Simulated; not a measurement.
# Au4Se16Cu3Ni, a composed functional: a self-consistent calculation at fixed positions

Program: an electronic-structure code (development build), plane waves with its own PAW datasets. The cell is a crystal's, with a point defect. It was generated, and needn't be a real material.

## Input

Lengths are in Å, energies in eV and positions fractional. Keys for the starting density, mixing and convergence are left out.

```yaml
crystal:
  lattice:
    - [8.482839, -0.055292, -0.004364]
    - [-0.047679, 7.381107, -0.001697]
    - [3.775237, -0.026476, 8.031064]
  atoms:
    - { symbol: Au, position: [0.216783, 4.1e-05, 0.003588] }
    - { symbol: Au, position: [0.748232, 0.975893, 0.982241] }
    - { symbol: Au, position: [0.234889, 0.492654, 0.011367] }
    - { symbol: Au, position: [0.755618, 0.503734, 0.979513] }
    - { symbol: Se, position: [0.201976, 0.225918, 0.641124] }
    - { symbol: Se, position: [0.702106, 0.254815, 0.626848] }
    - { symbol: Se, position: [0.296838, 0.755473, 0.351655] }
    - { symbol: Se, position: [0.799009, 0.740085, 0.366186] }
    - { symbol: Se, position: [0.366212, 0.017189, 0.691356] }
    - { symbol: Se, position: [0.862189, 0.014, 0.722468] }
    - { symbol: Se, position: [0.113096, 0.497876, 0.30396] }
    - { symbol: Se, position: [0.658374, 0.514435, 0.286495] }
    - { symbol: Se, position: [0.136836, 0.989009, 0.300174] }
    - { symbol: Se, position: [0.654985, 0.983523, 0.280032] }
    - { symbol: Se, position: [0.323879, 0.509042, 0.704407] }
    - { symbol: Se, position: [0.822819, 0.466654, 0.696368] }
    - { symbol: Cu, position: [0.312358, 0.261156, 0.343101] }
    - { symbol: Ni, position: [0.830498, 0.243085, 0.303683] }
    - { symbol: Cu, position: [0.158613, 0.74828, 0.653054] }
    - { symbol: Cu, position: [0.706189, 0.779097, 0.646512] }
    - { symbol: Se, position: [0.046079, 0.245048, 0.050663] }
    - { symbol: Se, position: [0.564305, 0.231398, 0.059401] }
    - { symbol: Se, position: [0.441994, 0.762573, 0.953197] }
    - { symbol: Se, position: [0.990959, 0.7677, 0.926401] }
kpoints:
  mp_grid: { grid: [3, 3, 3], shift: [0.0, 0.5, 0.0] }
magnetization:
  spin_polarized: false
scf:
  occupations: { method: gaussian, width: 0.1927 }
  lower_state_search: "off"
hamiltonian:
  pseudopotentials: { kind: paw }
  xc: { exchange: { pbe: 0.2, slater: 0.8 }, correlation: pbe }
total_charge: -1
basis:
  ecutwfc: 420
```

## Result

- Free energy: -162690.4840 eV per cell, -6778.7702 eV per atom (its zero depends on the PAW datasets)
- Energy extrapolated to zero smearing: -162690.4489 eV per cell
- Valence electrons: 408
- k-points at the start of the run: 14
- Spin: not polarised

Electrons near each atom are the smooth valence density's integral over a sphere (radii in Å: Au 1.40, Se 1.40, Cu 1.40, Ni 1.38). The spheres may overlap, only waves up to 11 Å⁻¹ are summed, and the values aren't ionic charges.

| Atom | Electrons |
|---|---|
| Au 1 | 18.20 |
| Au 2 | 18.44 |
| Au 3 | 18.12 |
| Au 4 | 18.02 |
| Se 5 | 15.07 |
| Se 6 | 15.21 |
| Se 7 | 14.96 |
| Se 8 | 15.09 |
| Se 9 | 15.06 |
| Se 10 | 15.50 |
| Se 11 | 15.04 |
| Se 12 | 15.06 |
| Se 13 | 15.06 |
| Se 14 | 15.04 |
| Se 15 | 15.00 |
| Se 16 | 15.44 |
| Cu 17 | 18.44 |
| Ni 18 | 17.66 |
| Cu 19 | 18.69 |
| Cu 20 | 18.53 |
| Se 21 | 15.50 |
| Se 22 | 15.14 |
| Se 23 | 15.01 |
| Se 24 | 15.13 |

Long-wave Fourier components of the smooth valence density, as its integral over the cell times exp(-iG·r), in electrons:

| h k l | d, Å | Re | Im |
|---|---|---|---|
| 0 0 1 | 8.033 | 17.1 | 0.12 |
| 1 0 0 | 7.678 | 17.9 | 2.09 |
| 0 1 0 | 7.381 | 8.87 | 1.62 |
| 1 0 1 | 7.317 | 1.61 | 2.50 |
| 0 1 -1 | 5.436 | 31.6 | -7.35 |
| 0 1 1 | 5.434 | -23.4 | 3.11 |
| 1 -1 0 | 5.352 | -1.32 | -0.98 |
| 1 1 0 | 5.291 | -0.77 | 1.74 |
| 1 -1 1 | 5.226 | 1.95 | 8.17 |
| 1 1 1 | 5.167 | 0.77 | 2.35 |
| 1 0 -1 | 4.651 | 3.72 | -0.81 |
| 1 0 2 | 4.411 | -2.82 | -2.22 |
| 2 0 1 | 4.234 | 1.94 | -17.5 |
| 0 0 2 | 4.016 | -27.2 | -3.48 |

This state isn't known to be the ground state.
